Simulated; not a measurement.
# Hg4Cl4, r2SCAN: a self-consistent calculation at fixed positions

Program: an electronic-structure code (development build), plane waves with its own PAW datasets. The cell is strained, with displaced atoms. It was generated, and needn't be a real material.

## Input

Lengths are in Å, energies in eV and positions fractional. Keys for the starting density, mixing and convergence are left out.

```yaml
crystal:
  lattice:
    - [-2.265109, 2.132054, 5.132935]
    - [4.540038, 0.081945, -0.029538]
    - [2.428998, 6.837886, -5.246719]
  atoms:
    - { symbol: Hg, position: [0.136827, 0.059172, 0.96731] }
    - { symbol: Hg, position: [0.724611, 0.116437, 0.455427] }
    - { symbol: Hg, position: [0.294725, 0.894021, 0.52138] }
    - { symbol: Hg, position: [0.809127, 0.818577, 0.035723] }
    - { symbol: Cl, position: [0.008557, 0.370683, 0.318601] }
    - { symbol: Cl, position: [0.499005, 0.32161, 0.827554] }
    - { symbol: Cl, position: [0.468894, 0.701425, 0.151013] }
    - { symbol: Cl, position: [0.031634, 0.683876, 0.713107] }
kpoints:
  mp_grid: { grid: [4, 4, 2], shift: [0.5, 0.5, 0.5] }
magnetization:
  spin_polarized: false
scf:
  occupations: { method: gaussian, width: 0.131 }
  lower_state_search: "off"
hamiltonian:
  pseudopotentials: { kind: paw }
  xc: r2scan
basis:
  ecutwfc: 500
```

## Result

- Free energy: -59646.7415 eV per cell, -7455.8427 eV per atom (its zero depends on the PAW datasets)
- Energy extrapolated to zero smearing: -59646.7415 eV per cell
- Valence electrons: 108
- k-points at the start of the run: 16
- Spin: not polarised

Electrons near each atom are the smooth valence density's integral over a sphere (radii in Å: Hg 1.40, Cl 1.28). The spheres may overlap, only waves up to 11 Å⁻¹ are summed, and the values aren't ionic charges.

| Atom | Electrons |
|---|---|
| Hg 1 | 19.18 |
| Hg 2 | 18.69 |
| Hg 3 | 18.54 |
| Hg 4 | 19.24 |
| Cl 5 | 6.35 |
| Cl 6 | 6.19 |
| Cl 7 | 6.26 |
| Cl 8 | 6.21 |

Long-wave Fourier components of the smooth valence density, as the integral over the cell of the density times exp(-iG·r), in electrons:

| h k l | d, Å | Re | Im |
|---|---|---|---|
| 0 0 1 | 8.296 | 2.67 | -2.04 |
| 1 0 0 | 5.381 | 9.65 | 0.83 |
| 1 0 -1 | 5.145 | 1.91 | 1.81 |
| 1 -1 -1 | 4.171 | 34.8 | -8.96 |
| 0 0 2 | 4.148 | 43.7 | 4.46 |
| 0 1 0 | 4.132 | 35.3 | 8.76 |
| 1 0 1 | 4.071 | 25.2 | 3.11 |
| 0 1 1 | 4.011 | -2.35 | 9.84 |
| 1 -1 0 | 3.918 | 1.20 | -5.27 |
| 1 0 -2 | 3.778 | 6.83 | -1.09 |
| 1 -1 -2 | 3.562 | 7.21 | -0.07 |
| 0 1 -1 | 3.450 | -2.57 | 8.43 |
| 0 1 2 | 3.248 | 63.6 | 9.66 |
| 1 -1 1 | 3.133 | 62.5 | -3.34 |

This state isn't known to be the ground state.
